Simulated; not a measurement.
# O4Br, a composed functional: a self-consistent calculation at fixed positions

Program: an electronic-structure code (development build), plane waves with its own PAW datasets. The cell is a crystal's, with a point defect. It was generated, and needn't be a real material.

## Input

Lengths are in Å, energies in eV and positions fractional. Keys for the starting density, mixing and convergence are left out.

```yaml
crystal:
  lattice:
    - [3.854772, 2.155571, -4.475654]
    - [-1.78787, 3.090717, 0.047696]
    - [1.769502, 1.08564, 4.34769]
  atoms:
    - { symbol: O, position: [0.444219, 0.518952, 0.629082] }
    - { symbol: O, position: [0.960623, 0.977242, 0.100888] }
    - { symbol: O, position: [0.06453, 0.98434, 0.928098] }
    - { symbol: O, position: [0.578305, 0.502591, 0.410214] }
    - { symbol: Br, position: [0.563109, 0.100999, 0.955385] }
kpoints:
  mp_grid: { grid: [2, 3, 3], shift: [0, 0, 0] }
magnetization:
  spin_polarized: false
scf:
  occupations: { method: fermi_dirac, width: 0.1427 }
hamiltonian:
  pseudopotentials: { kind: paw }
  xc: { exchange: pbesol, correlation: pbesol, exx: { coeff: 0.213 } }
basis:
  ecutwfc: 420
```

## Result

The hybrid ran on the mesh above. Its free energy and density were then corrected to a 3×5×4 mesh, by adding the change that a PBEsol run showed between the two meshes.

- Free energy: -4982.8619 eV per cell, -996.5724 eV per atom (its zero depends on the PAW datasets)
- Valence electrons: 31
- k-points at the start of the run: 10
- Spin: not polarised

Electrons near each atom are the smooth valence density's integral over a sphere (radii in Å: O 0.95, Br 1.40). The spheres may overlap, only waves up to 11 Å⁻¹ are summed, and the values aren't ionic charges.

| Atom | Electrons |
|---|---|
| O 1 | 5.35 |
| O 2 | 5.85 |
| O 3 | 5.87 |
| O 4 | 5.35 |
| Br 5 | 5.79 |

Long-wave Fourier components of the smooth valence density, as its integral over the cell times exp(-iG·r), in electrons:

| h k l | d, Å | Re | Im |
|---|---|---|---|
| 1 0 0 | 5.913 | -4.69 | 1.98 |
| 0 0 1 | 4.530 | 5.07 | 1.39 |
| 1 0 -1 | 4.387 | 7.56 | 2.91 |
| 0 1 0 | 3.570 | 2.61 | -0.39 |
| 1 0 1 | 3.121 | 13.7 | -2.71 |
| 1 -1 0 | 3.073 | 12.8 | -2.31 |
| 1 1 0 | 3.039 | 14.2 | 1.55 |
| 2 0 -1 | 2.982 | 3.89 | -2.37 |
| 2 0 0 | 2.957 | 13.9 | -3.70 |
| 0 1 1 | 2.828 | 14.9 | -1.70 |
| 1 -1 -1 | 2.805 | -0.34 | -0.81 |
| 0 1 -1 | 2.780 | 14.6 | -0.19 |
| 1 1 -1 | 2.734 | 0.34 | 2.98 |
| 1 0 -2 | 2.406 | 1.72 | 1.86 |

This state isn't known to be the ground state.
